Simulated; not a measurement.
# Sr2Br2I2, BLYP: a self-consistent calculation at fixed positions

Program: an electronic-structure code (development build), plane waves with its own PAW datasets. The cell is a known structure type with other elements put in, then strained and with its atoms displaced. It was generated, and needn't be a real material.

## Input

Lengths are in Å, energies in eV and positions fractional. Keys for the starting density, mixing and convergence are left out.

```yaml
crystal:
  lattice:
    - [5.060919, -0.001002, -3.0e-06]
    - [-0.001002, 5.059874, -4.2e-05]
    - [-5.0e-06, -6.9e-05, 8.356492]
  atoms:
    - { symbol: Sr, position: [0.24872, 0.260375, 0.198901] }
    - { symbol: Sr, position: [0.78886, 0.743945, 0.8131] }
    - { symbol: Br, position: [0.245857, 0.264577, 0.651379] }
    - { symbol: Br, position: [0.752405, 0.753207, 0.358857] }
    - { symbol: I, position: [0.740867, 0.259884, 0.986586] }
    - { symbol: I, position: [0.240228, 0.746824, 0.999925] }
kpoints:
  mp_grid: { grid: [4, 4, 2], shift: [0.5, 0.5, 0.5] }
magnetization:
  spin_polarized: false
scf:
  occupations: { method: cold, width: 0.0256 }
  lower_state_search: "off"
hamiltonian:
  pseudopotentials: { kind: paw }
  xc: blyp
basis:
  ecutwfc: 420
```

## Result

- Free energy: -27772.5166 eV per cell, -4628.7528 eV per atom (its zero depends on the PAW datasets)
- Energy extrapolated to zero smearing: -27772.5166 eV per cell
- Valence electrons: 68
- k-points at the start of the run: 16
- Spin: not polarised

Electrons near each atom are the smooth valence density's integral over a sphere (radii in Å: Sr 1.40, Br 1.40, I 1.40). The spheres may overlap, only waves up to 11 Å⁻¹ are summed, and the values aren't ionic charges.

| Atom | Electrons |
|---|---|
| Sr 1 | 8.03 |
| Sr 2 | 8.14 |
| Br 3 | 6.05 |
| Br 4 | 6.04 |
| I 5 | 15.36 |
| I 6 | 15.37 |

Long-wave Fourier components of the smooth valence density, as its integral over the cell times exp(-iG·r), in electrons:

| h k l | d, Å | Re | Im |
|---|---|---|---|
| 0 0 1 | 8.357 | 29.8 | 1.38 |
| 1 0 0 | 5.061 | 2.07 | -0.18 |
| 0 1 0 | 5.060 | -2.26 | 0.08 |
| 1 0 -1 | 4.329 | 5.96 | -1.27 |
| 1 0 1 | 4.329 | -4.80 | 1.49 |
| 0 1 -1 | 4.328 | 2.27 | 0.61 |
| 0 1 1 | 4.328 | -4.48 | -0.04 |
| 0 0 2 | 4.178 | 13.7 | 3.01 |
| 1 -1 0 | 3.579 | -4.79 | -2.55 |
| 1 1 0 | 3.578 | 4.73 | 2.74 |
| 1 -1 1 | 3.290 | -20.9 | -3.57 |
| 1 -1 -1 | 3.290 | -23.9 | -1.36 |
| 1 1 -1 | 3.289 | 23.2 | 0.15 |
| 1 1 1 | 3.289 | 21.6 | 2.17 |

This state isn't known to be the ground state.
